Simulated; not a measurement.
# Zn12Se11, r2SCAN: a self-consistent calculation at fixed positions

Program: an electronic-structure code (development build), plane waves with its own PAW datasets. The cell is a crystal's, with a point defect. It was generated, and needn't be a real material.

## Input

Lengths are in Å, energies in eV and positions fractional. Keys for the starting density, mixing and convergence are left out.

```yaml
crystal:
  lattice:
    - [0.0, 5.64487483, 5.64487483]
    - [5.64487483, 0.0, 5.64487483]
    - [8.46731224, 8.46731224, 0.0]
  atoms:
    - { symbol: Zn, position: [0.0, 0.0, 0.0] }
    - { symbol: Zn, position: [0.0, 0.0, 0.333333333] }
    - { symbol: Zn, position: [0.0, 0.0, 0.666666667] }
    - { symbol: Zn, position: [0.0, 0.5, 0.0] }
    - { symbol: Zn, position: [0.0, 0.5, 0.333333333] }
    - { symbol: Zn, position: [0.018823267, 0.493725578, 0.662483718], spin: 0.25 }
    - { symbol: Zn, position: [0.5, 0.0, 0.0] }
    - { symbol: Zn, position: [0.5, 0.0, 0.333333333] }
    - { symbol: Zn, position: [0.493725578, 0.018823267, 0.662483718], spin: 0.25 }
    - { symbol: Zn, position: [0.493725578, 0.493725578, 0.012548845], spin: 0.25 }
    - { symbol: Zn, position: [0.5, 0.5, 0.333333333] }
    - { symbol: Zn, position: [0.493725578, 0.493725578, 0.662483718], spin: 0.25 }
    - { symbol: Se, position: [0.125, 0.125, 0.083333333] }
    - { symbol: Se, position: [0.125, 0.125, 0.416666667] }
    - { symbol: Se, position: [0.125, 0.125, 0.75] }
    - { symbol: Se, position: [0.125, 0.625, 0.083333333] }
    - { symbol: Se, position: [0.125, 0.625, 0.416666667] }
    - { symbol: Se, position: [0.125, 0.625, 0.75] }
    - { symbol: Se, position: [0.625, 0.125, 0.083333333] }
    - { symbol: Se, position: [0.625, 0.125, 0.416666667] }
    - { symbol: Se, position: [0.625, 0.125, 0.75] }
    - { symbol: Se, position: [0.625, 0.625, 0.083333333] }
    - { symbol: Se, position: [0.625, 0.625, 0.416666667] }
kpoints:
  mp_grid: { grid: [3, 3, 2], shift: [0.5, 0.5, 0.5] }
magnetization:
  spin_polarized: true
scf:
  occupations: { method: gaussian, width: 0.0284 }
hamiltonian:
  pseudopotentials: { kind: paw }
  xc: r2scan
basis:
  ecutwfc: 500
total_charge: 1
```

## Result

- Free energy: -100190.7377 eV per cell, -4356.1190 eV per atom (its zero depends on the PAW datasets)
- Energy extrapolated to zero smearing: -100190.7368 eV per cell
- Valence electrons: 319
- k-points at the start of the run: 6
- Spin: collinear, with every site's spin moment under 0.01 μB

Electrons near each atom are the smooth valence density's integral over a sphere (radii in Å: Zn 1.40, Se 1.40). The spheres may overlap, only waves up to 11 Å⁻¹ are summed, and the values aren't ionic charges.

| Atom | Electrons |
|---|---|
| Zn 1 | 11.28 |
| Zn 2 | 11.27 |
| Zn 3 | 11.27 |
| Zn 4 | 11.27 |
| Zn 5 | 11.26 |
| Zn 6 | 11.17 |
| Zn 7 | 11.27 |
| Zn 8 | 11.26 |
| Zn 9 | 11.17 |
| Zn 10 | 11.16 |
| Zn 11 | 11.27 |
| Zn 12 | 11.17 |
| Se 13 | 15.16 |
| Se 14 | 15.15 |
| Se 15 | 15.16 |
| Se 16 | 15.16 |
| Se 17 | 15.15 |
| Se 18 | 15.15 |
| Se 19 | 15.16 |
| Se 20 | 15.15 |
| Se 21 | 15.15 |
| Se 22 | 15.15 |
| Se 23 | 15.15 |

Long-wave Fourier components of the smooth valence density, as its integral over the cell times exp(-iG·r), in electrons:

| h k l | d, Å | Re | Im |
|---|---|---|---|
| 0 0 1 | 9.777 | -0.82 | -16.8 |
| 1 1 1 | 6.913 | -16.8 | -1.17 |
| 0 1 0 | 6.518 | 10.4 | -13.0 |
| 1 0 0 | 6.518 | 10.4 | -13.0 |
| 1 0 1 | 6.518 | 12.4 | 12.0 |
| 0 1 1 | 6.518 | 12.4 | 12.0 |
| 1 1 0 | 5.645 | -0.01 | 17.5 |
| 1 1 2 | 5.645 | 1.65 | -16.0 |
| 0 0 2 | 4.889 | 15.1 | -2.31 |
| 0 1 -1 | 4.743 | -10.9 | -9.85 |
| 1 0 -1 | 4.743 | -10.9 | -9.85 |
| 1 0 2 | 4.743 | -11.7 | 12.0 |
| 0 1 2 | 4.743 | -11.7 | 12.0 |
| 1 -1 0 | 3.991 | -12.5 | 0.00 |

This state isn't known to be the ground state.
